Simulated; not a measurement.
# La2FeGe6, a composed functional: a self-consistent calculation at fixed positions

Program: an electronic-structure code (development build), plane waves with its own PAW datasets. The cell is a crystal's, with a point defect. It was generated, and needn't be a real material.

## Input

Lengths are in Å, energies in eV and positions fractional. Keys for the starting density, mixing and convergence are left out.

```yaml
crystal:
  lattice:
    - [-2.111484, 6.532032, 5.231336]
    - [4.438433, 0.066792, 0.006606]
    - [2.245068, 2.100661, -5.072138]
  atoms:
    - { symbol: La, position: [0.998952, 0.995607, 0.970627] }
    - { symbol: La, position: [0.494182, 0.040932, 0.475411] }
    - { symbol: Fe, position: [0.335546, 0.702181, 0.971447] }
    - { symbol: Ge, position: [0.227818, 0.421322, 0.363019] }
    - { symbol: Ge, position: [0.741491, 0.43858, 0.845984] }
    - { symbol: Ge, position: [0.375642, 0.28873, 0.836208] }
    - { symbol: Ge, position: [0.888691, 0.273349, 0.394278] }
    - { symbol: Ge, position: [0.130016, 0.766539, 0.613347] }
    - { symbol: Ge, position: [0.633281, 0.7766, 0.112943] }
kpoints:
  mp_grid: { grid: [3, 5, 4], shift: [0.5, 0.0, 0.0] }
magnetization:
  spin_polarized: false
scf:
  occupations: { method: fermi_dirac, width: 0.1412 }
  lower_state_search: "off"
hamiltonian:
  pseudopotentials: { kind: paw }
  xc: { exchange: r2scan, correlation: pbe }
basis:
  ecutwfc: 500
```

## Result

- Free energy: -42829.7699 eV per cell, -4758.8633 eV per atom (its zero depends on the PAW datasets)
- Energy extrapolated to zero smearing: -42829.6162 eV per cell
- Valence electrons: 122
- k-points at the start of the run: 31
- Spin: not polarised

Electrons near each atom are the smooth valence density's integral over a sphere (radii in Å: La 1.40, Fe 1.40, Ge 1.40). The spheres may overlap, only waves up to 11 Å⁻¹ are summed, and the values aren't ionic charges.

| Atom | Electrons |
|---|---|
| La 1 | 8.19 |
| La 2 | 8.16 |
| Fe 3 | 16.05 |
| Ge 4 | 13.00 |
| Ge 5 | 12.81 |
| Ge 6 | 13.08 |
| Ge 7 | 12.69 |
| Ge 8 | 12.99 |
| Ge 9 | 12.83 |

Long-wave Fourier components of the smooth valence density, as its integral over the cell times exp(-iG·r), in electrons:

| h k l | d, Å | Re | Im |
|---|---|---|---|
| 1 0 0 | 8.052 | -5.74 | -13.9 |
| 0 0 1 | 5.257 | 9.72 | 6.57 |
| 1 0 -1 | 5.113 | -24.8 | 8.91 |
| 0 1 0 | 4.073 | -13.7 | 2.14 |
| 1 -1 -1 | 4.067 | -14.9 | 4.31 |
| 2 0 0 | 4.026 | -16.1 | 7.97 |
| 1 0 1 | 3.923 | -12.4 | 2.13 |
| 0 1 1 | 3.907 | -3.37 | 14.7 |
| 1 -1 0 | 3.818 | -7.38 | 9.61 |
| 2 0 -1 | 3.748 | -1.11 | 11.9 |
| 1 1 0 | 3.475 | 10.1 | -1.89 |
| 2 -1 -1 | 3.405 | 11.5 | -1.68 |
| 1 1 1 | 3.141 | 0.90 | 3.12 |
| 2 -1 0 | 3.046 | -0.70 | -4.30 |

This state isn't known to be the ground state.
